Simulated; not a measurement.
# CH4, r2SCAN: a self-consistent calculation at fixed positions

Program: an electronic-structure code (development build), plane waves with its own PAW datasets. The system is an isolated atom, molecule or cluster in a periodic box.

## Input

Lengths are in Å, energies in eV and positions fractional. Keys for the starting density, mixing and convergence are left out.

```yaml
crystal:
  lattice:
    - [10.468472, 0.0, 0.0]
    - [0.0, 10.447155, 0.0]
    - [0.0, 0.0, 10.26426]
  atoms:
    - { symbol: C, position: [0.50908311, 0.516253429, 0.485263962], spin: 1.0 }
    - { symbol: H, position: [0.545704945, 0.487677169, 0.568710827], spin: 0.0 }
    - { symbol: H, position: [0.422340776, 0.573196431, 0.501451522], spin: 0.0 }
    - { symbol: H, position: [0.474633295, 0.426803569, 0.431289173], spin: 0.0 }
    - { symbol: H, position: [0.577659224, 0.569083229, 0.432859153], spin: 0.0 }
kpoints:
  mp_grid: { grid: [1, 1, 1], shift: [0.0, 0.0, 0.0] }
magnetization:
  spin_polarized: true
scf:
  occupations: { method: fermi_dirac, width: 0.0565 }
hamiltonian:
  pseudopotentials: { kind: paw }
  xc: r2scan
basis:
  ecutwfc: 500
total_charge: 1
```

## Result

- Free energy: -304.7757 eV per cell, -60.9551 eV per atom (its zero depends on the PAW datasets)
- Energy extrapolated to zero smearing: -304.7757 eV per cell
- Valence electrons: 7
- k-points at the start of the run: 1
- Spin: collinear
- Total spin moment of the cell: about 1.0 μB

Electrons near each atom are the smooth valence density's integral over a sphere (radii in Å: C 1.06, H 0.66). The spheres may overlap, only waves up to 11 Å⁻¹ are summed, and the values aren't ionic charges. The spin moments are the program's own, from other spheres that don't overlap.

| Atom | Electrons | Spin moment, μB |
|---|---|---|
| C 1 | 4.50 | 0.09 |
| H 2 | 0.99 | 0.01 |
| H 3 | 0.73 | 0.11 |
| H 4 | 0.63 | 0.18 |
| H 5 | 0.89 | 0.00 |

Long-wave Fourier components of the smooth valence density, as its integral over the cell times exp(-iG·r), in electrons:

| h k l | d, Å | Re | Im |
|---|---|---|---|
| 1 0 0 | 10.469 | -6.54 | 0.37 |
| 0 1 0 | 10.447 | -6.54 | 0.69 |
| 0 0 1 | 10.264 | -6.54 | -0.61 |
| 1 1 0 | 7.395 | 6.04 | -0.97 |
| 1 -1 0 | 7.395 | 6.18 | 0.24 |
| 1 0 1 | 7.329 | 6.13 | 0.24 |
| 1 0 -1 | 7.329 | 6.09 | -0.89 |
| 0 1 1 | 7.322 | 6.22 | -0.12 |
| 0 1 -1 | 7.322 | 6.00 | -1.19 |
| 1 1 1 | 6.000 | -5.77 | 0.47 |
| 1 1 -1 | 6.000 | -5.55 | 1.32 |
| 1 -1 1 | 6.000 | -5.69 | -0.83 |
| 1 -1 -1 | 6.000 | -5.85 | 0.31 |
| 2 0 0 | 5.234 | 5.31 | -0.65 |

This state isn't known to be the ground state.
